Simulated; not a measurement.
# Ga14, a composed functional: a self-consistent calculation at fixed positions

Program: an electronic-structure code (development build), plane waves with its own PAW datasets. The cell is a slab in vacuum. It was generated, and needn't be a real material.

## Input

Lengths are in Å, energies in eV and positions fractional. Keys for the starting density, mixing and convergence are left out.

```yaml
crystal:
  lattice:
    - [2.90035, 0.0, 0.0]
    - [-0.17031, -2.763426, 0.0]
    - [0.0, 0.0, 44.96974486]
  atoms:
    - { symbol: Ga, position: [0.231402, 0.219085, 0.18901597] }
    - { symbol: Ga, position: [0.797181, 0.781936, 0.23478722] }
    - { symbol: Ga, position: [0.278692, 0.277028, 0.2833452] }
    - { symbol: Ga, position: [0.786076, 0.776703, 0.33283978] }
    - { symbol: Ga, position: [0.321376, 0.295604, 0.37940065] }
    - { symbol: Ga, position: [0.800416, 0.830794, 0.42830558] }
    - { symbol: Ga, position: [0.302455, 0.376663, 0.47432295] }
    - { symbol: Ga, position: [0.817125, 0.85866, 0.52089748] }
    - { symbol: Ga, position: [0.37293, 0.361331, 0.57089284] }
    - { symbol: Ga, position: [0.884487, 0.889148, 0.61707855] }
    - { symbol: Ga, position: [0.405308, 0.395958, 0.66915221] }
    - { symbol: Ga, position: [0.922006, 0.894468, 0.71806996] }
    - { symbol: Ga, position: [0.426112, 0.417474, 0.76425909] }
    - { symbol: Ga, position: [0.927408, 0.964721, 0.81098403] }
kpoints:
  mp_grid: { grid: [6, 6, 1], shift: [0.5, 0.0, 0.0] }
magnetization:
  spin_polarized: false
scf:
  occupations: { method: gaussian, width: 0.0368 }
  lower_state_search: "off"
hamiltonian:
  pseudopotentials: { kind: paw }
  xc: { exchange: { b88: 0.31, pbe: 0.69 }, correlation: lyp }
efield:
  axis: 3
  dipole_correction: true
  amplitude: -0.004
basis:
  ecutwfc: 420
```

## Result

- Free energy: -53003.5271 eV per cell, -3785.9662 eV per atom (its zero depends on the PAW datasets)
- Energy extrapolated to zero smearing: -53003.5252 eV per cell
- Valence electrons: 182
- k-points at the start of the run: 18
- Spin: not polarised

Electrons near each atom are the smooth valence density's integral over a sphere (radii in Å: Ga 1.40). The spheres may overlap, only waves up to 11 Å⁻¹ are summed, and the values aren't ionic charges.

| Atom | Electrons |
|---|---|
| Ga 1 | 11.88 |
| Ga 2 | 12.01 |
| Ga 3 | 11.95 |
| Ga 4 | 11.98 |
| Ga 5 | 11.97 |
| Ga 6 | 11.98 |
| Ga 7 | 12.01 |
| Ga 8 | 11.97 |
| Ga 9 | 11.97 |
| Ga 10 | 11.97 |
| Ga 11 | 11.93 |
| Ga 12 | 11.98 |
| Ga 13 | 12.00 |
| Ga 14 | 11.85 |

Long-wave Fourier components of the smooth valence density, as its integral over the cell times exp(-iG·r), in electrons:

| h k l | d, Å | Re | Im |
|---|---|---|---|
| 0 0 1 | 44.970 | -74.1 | -0.54 |
| 0 0 2 | 22.485 | -38.1 | 1.09 |
| 0 0 3 | 14.990 | -3.04 | -1.30 |
| 0 0 4 | 11.242 | 20.4 | 0.37 |
| 0 0 5 | 8.994 | 17.3 | 1.00 |
| 0 0 6 | 7.495 | -0.31 | -0.37 |
| 0 0 7 | 6.424 | -11.9 | -2.34 |
| 0 0 8 | 5.621 | -10.5 | 3.71 |
| 0 0 9 | 4.997 | -1.11 | -2.40 |
| 0 0 10 | 4.497 | 10.0 | 0.85 |
| 0 0 11 | 4.088 | 8.12 | 0.37 |
| 0 0 12 | 3.748 | 1.88 | -3.01 |
| 0 0 13 | 3.459 | -9.83 | 5.18 |
| 0 0 14 | 3.212 | -9.09 | -2.98 |

This state isn't known to be the ground state.
